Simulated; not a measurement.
# Tb2Ru2As2O2, PBE: a self-consistent calculation at fixed positions

Program: an electronic-structure code (development build), plane waves with its own PAW datasets. The cell matches entry 4329930 of the Crystallography Open Database, at 1.030 times its volume per atom.

## Input

Lengths are in Å, energies in eV and positions fractional. Keys for the starting density, mixing and convergence are left out.

```yaml
crystal:
  lattice:
    - [4.064698, 0.0, 0.0]
    - [0.0, 4.064698, 0.0]
    - [0.0, 0.0, 8.149814]
  atoms:
    - { symbol: Tb, position: [0.25, 0.25, 0.13338] }
    - { symbol: Tb, position: [0.75, 0.75, 0.86662] }
    - { symbol: Ru, position: [0.75, 0.25, 0.5] }
    - { symbol: Ru, position: [0.25, 0.75, 0.5] }
    - { symbol: As, position: [0.25, 0.25, 0.6664] }
    - { symbol: As, position: [0.75, 0.75, 0.3336] }
    - { symbol: O, position: [0.75, 0.25, 0.0] }
    - { symbol: O, position: [0.25, 0.75, 0.0] }
kpoints:
  mp_grid: { grid: [5, 5, 3], shift: [0.5, 0.5, 0.5] }
magnetization:
  spin_polarized: false
scf:
  occupations: { method: cold, width: 0.0321 }
  lower_state_search: "off"
hamiltonian:
  pseudopotentials: { kind: paw }
  xc: pbe
basis:
  ecutwfc: 420
```

## Result

- Free energy: -42489.8085 eV per cell, -5311.2261 eV per atom (its zero depends on the PAW datasets)
- Energy extrapolated to zero smearing: -42489.8093 eV per cell
- Valence electrons: 112
- k-points at the start of the run: 12
- Spin: not polarised

Electrons near each atom are the smooth valence density's integral over a sphere (radii in Å: Tb 1.40, Ru 1.40, As 1.40, O 0.95). The spheres may overlap, only waves up to 11 Å⁻¹ are summed, and the values aren't ionic charges.

| Atom | Electrons |
|---|---|
| Tb 1 | 16.92 |
| Tb 2 | 16.92 |
| Ru 3 | 15.34 |
| Ru 4 | 15.34 |
| As 5 | 14.45 |
| As 6 | 14.45 |
| O 7 | 5.66 |
| O 8 | 5.66 |

Long-wave Fourier components of the smooth valence density, as the integral over the cell of the density times exp(-iG·r), in electrons:

| h k l | d, Å | Re | Im |
|---|---|---|---|
| 0 0 1 | 8.150 | -8.84 | 0.00 |
| 0 0 2 | 4.075 | 19.8 | 0.00 |
| 0 1 1 | 3.637 | -0.25 | 0.00 |
| 0 1 -1 | 3.637 | 0.25 | 0.00 |
| 1 0 1 | 3.637 | -0.25 | 0.00 |
| 1 0 -1 | 3.637 | 0.25 | 0.00 |
| 0 1 2 | 2.878 | -39.3 | 0.00 |
| 0 1 -2 | 2.878 | 39.3 | 0.00 |
| 1 0 2 | 2.878 | -39.3 | 0.00 |
| 1 0 -2 | 2.878 | 39.3 | 0.00 |
| 1 1 0 | 2.874 | -14.6 | 0.00 |
| 1 -1 0 | 2.874 | 14.6 | 0.00 |
| 0 0 3 | 2.717 | -7.66 | 0.00 |
| 1 1 1 | 2.711 | -14.0 | 0.00 |

A later search on this cell and these settings reached a state 8.8 meV per atom lower, so the state above isn't the ground state. Spin polarisation was switched off, and a magnetic state may lie much lower.
